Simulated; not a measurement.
# NiSiFe2, PBEsol: a self-consistent calculation at fixed positions

Program: an electronic-structure code (development build), plane waves with its own PAW datasets. The cell is a known structure type with other elements put in, at an estimated volume. It was generated, and needn't be a real material.

## Input

Lengths are in Å, energies in eV and positions fractional. Keys for the starting density, mixing and convergence are left out.

```yaml
crystal:
  lattice:
    - [0.0, 2.821406, 2.821406]
    - [2.821406, 0.0, 2.821406]
    - [2.821406, 2.821406, 0.0]
  atoms:
    - { symbol: Ni, position: [0.5, 0.5, 0.5] }
    - { symbol: Si, position: [0.0, 0.0, 0.0] }
    - { symbol: Fe, position: [0.25, 0.25, 0.25] }
    - { symbol: Fe, position: [0.75, 0.75, 0.75] }
kpoints:
  mp_grid: { grid: [6, 6, 6], shift: [0.0, 0.0, 0.0] }
magnetization:
  spin_polarized: false
scf:
  occupations: { method: fermi_dirac }
  lower_state_search: "off"
hamiltonian:
  pseudopotentials: { kind: paw }
  xc: pbesol
basis:
  ecutwfc: 420
```

## Result

- Free energy: -15325.0694 eV per cell, -3831.2674 eV per atom (its zero depends on the PAW datasets)
- Energy extrapolated to zero smearing: -15324.9586 eV per cell
- Valence electrons: 54
- k-points at the start of the run: 16
- Spin: not polarised

Electrons near each atom are the smooth valence density's integral over a sphere (radii in Å: Ni 1.38, Si 1.40, Fe 1.40). The spheres may overlap, only waves up to 11 Å⁻¹ are summed, and the values aren't ionic charges.

| Atom | Electrons |
|---|---|
| Ni 1 | 17.99 |
| Si 2 | 3.81 |
| Fe 3 | 16.11 |
| Fe 4 | 16.11 |

Long-wave Fourier components of the smooth valence density, as the integral over the cell of the density times exp(-iG·r), in electrons:

| h k l | d, Å | Re | Im |
|---|---|---|---|
| 0 0 1 | 3.258 | -12.8 | 0.00 |
| 0 1 0 | 3.258 | -12.8 | 0.00 |
| 1 0 0 | 3.258 | -12.8 | 0.00 |
| 1 1 1 | 3.258 | -12.8 | 0.00 |
| 0 1 1 | 2.821 | -8.02 | 0.00 |
| 1 0 1 | 2.821 | -8.02 | 0.00 |
| 1 1 0 | 2.821 | -8.02 | 0.00 |
| 1 -1 0 | 1.995 | 27.1 | 0.00 |
| 0 1 -1 | 1.995 | 27.1 | 0.00 |
| 1 0 -1 | 1.995 | 27.1 | 0.00 |
| 1 1 2 | 1.995 | 27.1 | 0.00 |
| 1 2 1 | 1.995 | 27.1 | 0.00 |
| 2 1 1 | 1.995 | 27.1 | 0.00 |
| 1 -1 1 | 1.701 | -9.16 | 0.00 |

This state isn't known to be the ground state. Spin polarisation was switched off, and a magnetic state may lie much lower.
